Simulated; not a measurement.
# Sb2, PBE: a self-consistent calculation at fixed positions

Program: an electronic-structure code (development build), plane waves with its own PAW datasets. The system is an isolated atom, molecule or cluster in a periodic box.

## Input

Lengths are in Å, energies in eV and positions fractional. Keys for the starting density, mixing and convergence are left out.

```yaml
crystal:
  lattice:
    - [8.193574, 0.0, 0.0]
    - [0.0, 9.476204, 0.0]
    - [0.0, 0.0, 9.090905]
  atoms:
    - { symbol: Sb, position: [0.542388, 0.109595, 0.53214] }
    - { symbol: Sb, position: [0.548622, 0.378747, 0.292662] }
kpoints:
  mp_grid: { grid: [1, 1, 1], shift: [0.0, 0.0, 0.0] }
magnetization:
  spin_polarized: false
scf:
  occupations: { method: fermi_dirac }
  lower_state_search: "off"
hamiltonian:
  pseudopotentials: { kind: paw }
  xc: pbe
basis:
  ecutwfc: 420
```

## Result

- Free energy: -12964.4130 eV per cell, -6482.2065 eV per atom (its zero depends on the PAW datasets)
- Energy extrapolated to zero smearing: -12964.3665 eV per cell
- Valence electrons: 30
- k-points at the start of the run: 1
- Spin: not polarised

Electrons near each atom are the smooth valence density's integral over a sphere (radii in Å: Sb 1.40). The spheres may overlap, only waves up to 11 Å⁻¹ are summed, and the values aren't ionic charges.

| Atom | Electrons |
|---|---|
| Sb 1 | 12.77 |
| Sb 2 | 12.77 |

Long-wave Fourier components of the smooth valence density, as its integral over the cell times exp(-iG·r), in electrons:

| h k l | d, Å | Re | Im |
|---|---|---|---|
| 0 1 0 | 9.476 | 0.68 | -18.7 |
| 0 0 1 | 9.091 | -17.4 | -10.7 |
| 1 0 0 | 8.194 | -26.3 | 7.72 |
| 0 1 1 | 6.560 | -14.4 | 21.6 |
| 0 1 -1 | 6.560 | -0.21 | -0.38 |
| 1 1 0 | 6.198 | 4.13 | 16.2 |
| 1 -1 0 | 6.198 | -5.55 | -16.6 |
| 1 0 1 | 6.086 | 18.4 | 4.99 |
| 1 0 -1 | 6.086 | 12.3 | -13.7 |
| 1 1 1 | 5.121 | 7.11 | -22.9 |
| 1 1 -1 | 5.121 | 0.68 | 0.66 |
| 1 -1 -1 | 5.121 | 18.4 | 15.5 |
| 0 2 0 | 4.738 | 2.65 | 0.19 |
| 0 0 2 | 4.545 | 0.73 | 1.44 |

This state isn't known to be the ground state.
